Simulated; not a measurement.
# S2LaRb, a composed functional: a self-consistent calculation at fixed positions

Program: an electronic-structure code (development build), plane waves with its own PAW datasets. The cell is a known structure type with other elements put in, then strained and with its atoms displaced. It was generated, and needn't be a real material.

## Input

Lengths are in Å, energies in eV and positions fractional. Keys for the starting density, mixing and convergence are left out.

```yaml
crystal:
  lattice:
    - [4.271235, 0.021849, 0.032806]
    - [-2.116696, 3.570193, -0.083739]
    - [0.045895, -2.526082, 7.47778]
  atoms:
    - { symbol: S, position: [0.224846, 0.438026, 0.67239] }
    - { symbol: S, position: [0.784135, 0.539236, 0.27514] }
    - { symbol: La, position: [0.538201, 0.991924, 0.50987] }
    - { symbol: Rb, position: [0.053798, 0.990597, 0.992144] }
kpoints:
  mp_grid: { grid: [3, 3, 2], shift: [0, 0, 0] }
magnetization:
  spin_polarized: false
scf:
  occupations: { method: fermi_dirac, width: 0.0543 }
hamiltonian:
  pseudopotentials: { kind: paw }
  xc:
    exchange: pbe
    correlation: pbe
    exx: { coeff: 0.328, omega: 0.122 }
basis:
  ecutwfc: 420
```

## Result

The hybrid ran on the mesh above. Its free energy and density were then corrected to a 5×5×3 mesh, by adding the change that a PBE run showed between the two meshes.

- Free energy: -11339.9325 eV per cell, -2834.9831 eV per atom (its zero depends on the PAW datasets)
- Valence electrons: 32
- k-points at the start of the run: 10
- Spin: not polarised

Electrons near each atom are the smooth valence density's integral over a sphere (radii in Å: S 1.32, La 1.40, Rb 1.40). The spheres may overlap, only waves up to 11 Å⁻¹ are summed, and the values aren't ionic charges.

| Atom | Electrons |
|---|---|
| S 1 | 5.54 |
| S 2 | 5.38 |
| La 3 | 8.19 |
| Rb 4 | 7.49 |

Long-wave Fourier components of the smooth valence density, as its integral over the cell times exp(-iG·r), in electrons:

| h k l | d, Å | Re | Im |
|---|---|---|---|
| 0 0 1 | 7.428 | -4.69 | 0.27 |
| 0 0 2 | 3.714 | 5.02 | -2.07 |
| 1 0 0 | 3.632 | 1.16 | -0.51 |
| 1 -1 0 | 3.583 | 0.73 | -0.57 |
| 0 1 -1 | 3.555 | 0.07 | -0.52 |
| 1 0 -1 | 3.505 | 2.84 | -1.49 |
| 1 -1 1 | 3.503 | 2.64 | -3.89 |
| 0 1 0 | 3.371 | 3.38 | 0.10 |
| 1 0 1 | 3.066 | 13.0 | -1.74 |
| 0 1 -2 | 3.064 | 13.6 | -0.85 |
| 1 -1 -1 | 3.008 | 12.4 | -4.01 |
| 1 -1 2 | 2.870 | 2.79 | 0.93 |
| 1 0 -2 | 2.848 | 1.96 | -1.99 |
| 0 1 1 | 2.741 | 2.89 | 1.07 |

This state isn't known to be the ground state.
